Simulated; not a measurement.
# ZnAl2Se4, a composed functional: a self-consistent calculation at fixed positions

Program: an electronic-structure code (development build), plane waves with its own PAW datasets. The cell is strained, with displaced atoms. It was generated, and needn't be a real material.

## Input

Lengths are in Å, energies in eV and positions fractional. Keys for the starting density, mixing and convergence are left out.

```yaml
crystal:
  lattice:
    - [-0.132585, 5.655362, 0.145863]
    - [5.384415, -0.132585, -0.06886]
    - [2.694112, 2.61693, -5.323283]
  atoms:
    - { symbol: Zn, position: [0.997609, 0.014713, 0.00179] }
    - { symbol: Al, position: [0.760958, 0.248627, 0.492619] }
    - { symbol: Se, position: [0.380967, 0.396036, 0.731787] }
    - { symbol: Se, position: [0.616229, 0.11153, 0.268033] }
    - { symbol: Se, position: [0.869882, 0.866198, 0.742697] }
    - { symbol: Se, position: [0.138392, 0.615193, 0.263338] }
    - { symbol: Al, position: [0.504338, 0.488652, 0.993876] }
kpoints:
  mp_grid: { grid: [4, 4, 4], shift: [0.5, 0.0, 0.0] }
magnetization:
  spin_polarized: false
scf:
  occupations: { method: fermi_dirac }
  lower_state_search: "off"
hamiltonian:
  pseudopotentials: { kind: paw }
  xc: { exchange: pbe, correlation: none }
basis:
  ecutwfc: 420
```

## Result

- Free energy: -26027.3282 eV per cell, -3718.1897 eV per atom (its zero depends on the PAW datasets)
- Energy extrapolated to zero smearing: -26027.3282 eV per cell
- Valence electrons: 82
- k-points at the start of the run: 32
- Spin: not polarised

Electrons near each atom are the smooth valence density's integral over a sphere (radii in Å: Zn 1.40, Al 1.40, Se 1.40). The spheres may overlap, only waves up to 11 Å⁻¹ are summed, and the values aren't ionic charges.

| Atom | Electrons |
|---|---|
| Zn 1 | 11.35 |
| Al 2 | 2.44 |
| Se 3 | 15.21 |
| Se 4 | 15.26 |
| Se 5 | 15.27 |
| Se 6 | 15.17 |
| Al 7 | 2.37 |

Long-wave Fourier components of the smooth valence density, as its integral over the cell times exp(-iG·r), in electrons:

| h k l | d, Å | Re | Im |
|---|---|---|---|
| 0 0 1 | 5.355 | 5.43 | -0.09 |
| 1 0 0 | 5.104 | 6.79 | 1.07 |
| 1 0 1 | 4.890 | 7.71 | -0.32 |
| 0 1 1 | 4.853 | 7.37 | -0.88 |
| 0 1 0 | 4.762 | 7.11 | -0.34 |
| 1 -1 0 | 3.989 | 9.43 | 4.14 |
| 1 1 1 | 3.805 | 9.27 | -2.69 |
| 1 -1 -1 | 3.285 | 9.33 | -45.4 |
| 1 1 0 | 3.129 | 9.31 | 44.0 |
| 1 -1 1 | 3.119 | 11.3 | 45.0 |
| 1 0 -1 | 3.090 | 10.5 | -0.33 |
| 1 1 2 | 3.076 | 9.09 | -44.8 |
| 0 1 2 | 3.007 | 8.74 | -1.51 |
| 1 0 2 | 2.949 | 8.09 | 1.07 |

This state isn't known to be the ground state.
